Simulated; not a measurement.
# B2Ir3O, a composed functional: a self-consistent calculation at fixed positions

Program: an electronic-structure code (development build), plane waves with its own PAW datasets. The cell is a known structure type with other elements put in, at an estimated volume. It was generated, and needn't be a real material.

## Input

Lengths are in Å, energies in eV and positions fractional. Keys for the starting density, mixing and convergence are left out.

```yaml
crystal:
  lattice:
    - [4.98646119, 0.0, 0.0]
    - [2.49323059, -4.32316726, 0.0]
    - [0.05986689, 0.0, -2.85813027]
  atoms:
    - { symbol: B, position: [0.333, 0.334, 0.0] }
    - { symbol: B, position: [0.667, 0.666, 0.0] }
    - { symbol: Ir, position: [0.5, 0.5, 0.5] }
    - { symbol: Ir, position: [0.0, 0.5, 0.5] }
    - { symbol: Ir, position: [0.5, 0.0, 0.5] }
    - { symbol: O, position: [0.0, 0.0, 0.0] }
kpoints:
  mp_grid: { grid: [4, 4, 6], shift: [0.0, 0.0, 0.5] }
magnetization:
  spin_polarized: false
scf:
  occupations: { method: fermi_dirac }
  lower_state_search: "off"
hamiltonian:
  pseudopotentials: { kind: paw }
  xc: { exchange: r2scan, correlation: pbe }
basis:
  ecutwfc: 500
```

## Result

- Free energy: -36711.9347 eV per cell, -6118.6558 eV per atom (its zero depends on the PAW datasets)
- Energy extrapolated to zero smearing: -36711.8120 eV per cell
- Valence electrons: 63
- k-points at the start of the run: 30
- Spin: not polarised

Electrons near each atom are the smooth valence density's integral over a sphere (radii in Å: B 1.15, Ir 1.40, O 0.95). The spheres may overlap, only waves up to 11 Å⁻¹ are summed, and the values aren't ionic charges.

| Atom | Electrons |
|---|---|
| B 1 | 4.13 |
| B 2 | 4.13 |
| Ir 3 | 17.00 |
| Ir 4 | 17.00 |
| Ir 5 | 16.99 |
| O 6 | 5.31 |

Long-wave Fourier components of the smooth valence density, as its integral over the cell times exp(-iG·r), in electrons:

| h k l | d, Å | Re | Im |
|---|---|---|---|
| 0 1 0 | 4.323 | -9.71 | 0.00 |
| 1 0 0 | 4.319 | -9.68 | 0.00 |
| 1 1 0 | 4.319 | -9.68 | 0.00 |
| 0 0 1 | 2.858 | -21.5 | 0.00 |
| 1 2 0 | 2.495 | -2.30 | 0.00 |
| 1 -1 0 | 2.495 | -2.30 | 0.00 |
| 2 1 0 | 2.493 | -2.30 | 0.00 |
| 1 1 1 | 2.404 | 10.3 | 0.00 |
| 1 0 1 | 2.404 | 10.3 | 0.00 |
| 0 1 1 | 2.384 | 10.3 | 0.00 |
| 0 1 -1 | 2.384 | 10.3 | 0.00 |
| 1 0 -1 | 2.364 | 10.2 | 0.00 |
| 1 1 -1 | 2.364 | 10.2 | 0.00 |
| 0 2 0 | 2.162 | 22.3 | 0.00 |

This state isn't known to be the ground state.
